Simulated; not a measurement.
# Fe4O8H4, PBE: a self-consistent calculation at fixed positions

Program: an electronic-structure code (development build), plane waves with its own PAW datasets. The cell is strained, with displaced atoms. It was generated, and needn't be a real material.

## Input

Lengths are in Å, energies in eV and positions fractional. Keys for the starting density, mixing and convergence are left out.

```yaml
crystal:
  lattice:
    - [9.737769, -0.043609, 0.099841]
    - [-0.013247, 2.960217, 0.002146]
    - [0.046177, 0.003267, 4.376996]
  atoms:
    - { symbol: Fe, position: [0.85747, 0.259334, 0.06272] }
    - { symbol: Fe, position: [0.647938, 0.771025, 0.562834] }
    - { symbol: Fe, position: [0.357211, 0.266071, 0.443752] }
    - { symbol: Fe, position: [0.153611, 0.748542, 0.964676] }
    - { symbol: O, position: [0.204431, 0.260401, 0.684874] }
    - { symbol: O, position: [0.301777, 0.749951, 0.222186] }
    - { symbol: O, position: [0.703532, 0.238047, 0.786027] }
    - { symbol: O, position: [0.795529, 0.764858, 0.28779] }
    - { symbol: O, position: [0.062319, 0.252717, 0.197407] }
    - { symbol: O, position: [0.446003, 0.723415, 0.706772] }
    - { symbol: O, position: [0.548391, 0.247532, 0.288797] }
    - { symbol: O, position: [0.945223, 0.773124, 0.787891] }
    - { symbol: H, position: [0.084742, 0.270391, 0.40947] }
    - { symbol: H, position: [0.420239, 0.759305, 0.907134] }
    - { symbol: H, position: [0.584319, 0.25474, 0.087613] }
    - { symbol: H, position: [0.915911, 0.744598, 0.591499] }
kpoints:
  mp_grid: { grid: [2, 6, 4], shift: [0.5, 0.0, 0.5] }
magnetization:
  spin_polarized: false
scf:
  occupations: { method: fermi_dirac }
  lower_state_search: "off"
hamiltonian:
  pseudopotentials: { kind: paw }
  xc: pbe
basis:
  ecutwfc: 420
```

## Result

- Free energy: -22521.2789 eV per cell, -1407.5799 eV per atom (its zero depends on the PAW datasets)
- Energy extrapolated to zero smearing: -22521.0918 eV per cell
- Valence electrons: 116
- k-points at the start of the run: 24
- Spin: not polarised

Electrons near each atom are the smooth valence density's integral over a sphere (radii in Å: Fe 1.40, O 0.95, H 0.66). The spheres may overlap, only waves up to 11 Å⁻¹ are summed, and the values aren't ionic charges.

| Atom | Electrons |
|---|---|
| Fe 1 | 16.43 |
| Fe 2 | 16.61 |
| Fe 3 | 16.93 |
| Fe 4 | 16.37 |
| O 5 | 5.69 |
| O 6 | 5.73 |
| O 7 | 5.71 |
| O 8 | 5.72 |
| O 9 | 5.88 |
| O 10 | 5.92 |
| O 11 | 5.89 |
| O 12 | 5.89 |
| H 13 | 1.09 |
| H 14 | 1.22 |
| H 15 | 1.14 |
| H 16 | 1.21 |

Long-wave Fourier components of the smooth valence density, as its integral over the cell times exp(-iG·r), in electrons:

| h k l | d, Å | Re | Im |
|---|---|---|---|
| 1 0 0 | 9.736 | -0.87 | -0.71 |
| 2 0 0 | 4.868 | -14.6 | 0.96 |
| 0 0 1 | 4.376 | -0.45 | -1.84 |
| 1 0 1 | 4.023 | 29.1 | -1.44 |
| 1 0 -1 | 3.961 | 32.8 | 1.04 |
| 2 0 1 | 3.289 | 12.9 | -0.73 |
| 3 0 0 | 3.245 | -1.18 | 0.34 |
| 2 0 -1 | 3.221 | -12.5 | -0.65 |
| 0 1 0 | 2.960 | -0.13 | -0.13 |
| 1 -1 0 | 2.839 | 0.47 | 3.37 |
| 1 1 0 | 2.825 | 0.25 | 2.77 |
| 3 0 1 | 2.633 | -32.5 | 4.56 |
| 3 0 -1 | 2.581 | -29.4 | -0.82 |
| 2 -1 0 | 2.539 | -19.4 | -0.80 |

This state isn't known to be the ground state.
